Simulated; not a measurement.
# Pr4Sn2S8, LDA: a self-consistent calculation at fixed positions

Program: an electronic-structure code (development build), plane waves with its own PAW datasets. The cell is a known structure type with other elements put in, then strained and with its atoms displaced. It was generated, and needn't be a real material.

## Input

Lengths are in Å, energies in eV and positions fractional. Keys for the starting density, mixing and convergence are left out.

```yaml
crystal:
  lattice:
    - [-10.082835, 0.024462, 0.008639]
    - [0.009504, -5.221102, 3.650483]
    - [-0.015776, 5.239284, 3.676366]
  atoms:
    - { symbol: Pr, position: [0.998544, 0.2044, 0.189183] }
    - { symbol: Pr, position: [0.506457, 0.211123, 0.223596] }
    - { symbol: Pr, position: [0.751153, 0.486804, 0.861191] }
    - { symbol: Pr, position: [0.254212, 0.863567, 0.489007] }
    - { symbol: Sn, position: [0.743445, 0.925755, 0.477986] }
    - { symbol: Sn, position: [0.249036, 0.494631, 0.919346] }
    - { symbol: S, position: [0.940587, 0.0986, 0.655912] }
    - { symbol: S, position: [0.058602, 0.643338, 0.099316] }
    - { symbol: S, position: [0.561025, 0.087943, 0.649273] }
    - { symbol: S, position: [0.456433, 0.627886, 0.06329] }
    - { symbol: S, position: [0.751153, 0.510277, 0.3906] }
    - { symbol: S, position: [0.250323, 0.396907, 0.516389] }
    - { symbol: S, position: [0.758275, 0.942451, 0.10635] }
    - { symbol: S, position: [0.24277, 0.106412, 0.973343] }
  symmetry: { detect: false, time_reversal: true }
kpoints:
  mp_grid: { grid: [2, 3, 3], shift: [0.0, 0.0, 0.5] }
magnetization:
  spin_polarized: true
scf:
  occupations: { method: cold, width: 0.0182 }
  lower_state_search: "off"
hamiltonian:
  pseudopotentials: { kind: paw }
  xc: lda
basis:
  ecutwfc: 420
```

## Result

- Free energy: -45738.0228 eV per cell, -3267.0016 eV per atom (its zero depends on the PAW datasets)
- Energy extrapolated to zero smearing: -45738.0233 eV per cell
- Valence electrons: 128
- k-points at the start of the run: 10
- Spin: collinear
- Total spin moment of the cell: about 11.5 μB

Electrons near each atom are the smooth valence density's integral over a sphere (radii in Å: Pr 1.40, Sn 1.40, S 1.32). The spheres may overlap, only waves up to 11 Å⁻¹ are summed, and the values aren't ionic charges. The spin moments are the program's own, from other spheres that don't overlap.

| Atom | Electrons | Spin moment, μB |
|---|---|---|
| Pr 1 | 10.40 | 2.37 |
| Pr 2 | 10.37 | 2.48 |
| Pr 3 | 10.41 | 2.43 |
| Pr 4 | 10.38 | 2.52 |
| Sn 5 | 12.60 | 0.05 |
| Sn 6 | 12.53 | 0.04 |
| S 7 | 5.29 | 0.01 |
| S 8 | 5.35 | 0.01 |
| S 9 | 5.41 | 0.01 |
| S 10 | 5.30 | 0.01 |
| S 11 | 5.27 | 0.02 |
| S 12 | 5.28 | 0.01 |
| S 13 | 5.39 | 0.01 |
| S 14 | 5.31 | -0.01 |

Long-wave Fourier components of the smooth valence density, as its integral over the cell times exp(-iG·r), in electrons:

| h k l | d, Å | Re | Im |
|---|---|---|---|
| 1 0 0 | 10.083 | -0.24 | 1.19 |
| 0 0 1 | 6.015 | 3.44 | -9.86 |
| 0 1 0 | 5.987 | 1.91 | -9.87 |
| 0 1 -1 | 5.230 | -20.3 | 1.59 |
| 1 0 1 | 5.175 | 5.09 | -9.95 |
| 1 0 -1 | 5.156 | 0.24 | -9.75 |
| 1 -1 0 | 5.151 | 0.95 | 10.8 |
| 1 1 0 | 5.145 | -0.28 | 9.93 |
| 2 0 0 | 5.041 | -26.5 | -1.61 |
| 1 -1 1 | 4.652 | 3.69 | 0.35 |
| 1 1 -1 | 4.633 | -2.39 | -2.89 |
| 2 0 1 | 3.872 | 8.88 | -17.7 |
| 2 -1 0 | 3.859 | 8.52 | 18.7 |
| 2 0 -1 | 3.856 | 10.8 | 17.9 |

This state isn't known to be the ground state. An open f shell has many self-consistent states, and a run often ends in a higher one.
